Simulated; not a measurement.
# MnSe, a composed functional: a self-consistent calculation at fixed positions

Program: an electronic-structure code (development build), plane waves with its own PAW datasets. The cell is a known structure type with other elements put in, at an estimated volume. It was generated, and needn't be a real material.

## Input

Lengths are in Å, energies in eV and positions fractional. Keys for the starting density, mixing and convergence are left out.

```yaml
crystal:
  lattice:
    - [0.0, 2.660563, 2.660563]
    - [2.660563, 0.0, 2.660563]
    - [2.660563, 2.660563, 0.0]
  atoms:
    - { symbol: Mn, position: [0.0, 0.0, 0.0], spin: -3.0 }
    - { symbol: Se, position: [0.25, 0.25, 0.25], spin: 0.6 }
kpoints:
  mp_grid: { grid: [4, 4, 4], shift: [0, 0, 0] }
magnetization:
  spin_polarized: true
scf:
  occupations: { method: gaussian, width: 0.0424 }
hamiltonian:
  pseudopotentials: { kind: paw }
  xc:
    exchange: pbe
    correlation: pbe
    exx: { coeff: 0.473, omega: 0.198 }
basis:
  ecutwfc: 420
```

## Result

The hybrid ran on the mesh above. Its free energy and density were then corrected to a 6×6×6 mesh, by adding the change that a PBE run showed between the two meshes.

- Free energy: -9371.2003 eV per cell, -4685.6002 eV per atom (its zero depends on the PAW datasets)
- Valence electrons: 31
- k-points at the start of the run: 8
- Spin: collinear
- Total spin moment of the cell: about -4.8 μB

Electrons near each atom are the smooth valence density's integral over a sphere (radii in Å: Mn 1.40, Se 1.40). The spheres may overlap, only waves up to 11 Å⁻¹ are summed, and the values aren't ionic charges. The spin moments are the program's own, from other spheres that don't overlap.

| Atom | Electrons | Spin moment, μB |
|---|---|---|
| Mn 1 | 14.59 | -4.26 |
| Se 2 | 15.71 | -0.07 |

Long-wave Fourier components of the smooth valence density, as its integral over the cell times exp(-iG·r), in electrons:

| h k l | d, Å | Re | Im |
|---|---|---|---|
| 0 0 1 | 3.072 | 10.5 | -11.2 |
| 0 1 0 | 3.072 | 10.5 | -11.2 |
| 1 0 0 | 3.072 | 10.5 | -11.2 |
| 1 1 1 | 3.072 | 10.5 | 11.2 |
| 0 1 1 | 2.661 | -0.48 | 0.00 |
| 1 0 1 | 2.661 | -0.48 | 0.00 |
| 1 1 0 | 2.661 | -0.48 | 0.00 |
| 0 1 -1 | 1.881 | 14.4 | 0.00 |
| 1 0 -1 | 1.881 | 14.4 | 0.00 |
| 1 1 2 | 1.881 | 14.4 | 0.00 |
| 1 2 1 | 1.881 | 14.4 | 0.00 |
| 1 -1 0 | 1.881 | 14.4 | 0.00 |
| 2 1 1 | 1.881 | 14.4 | 0.00 |
| 0 1 2 | 1.604 | 5.82 | 6.03 |

This state isn't known to be the ground state.
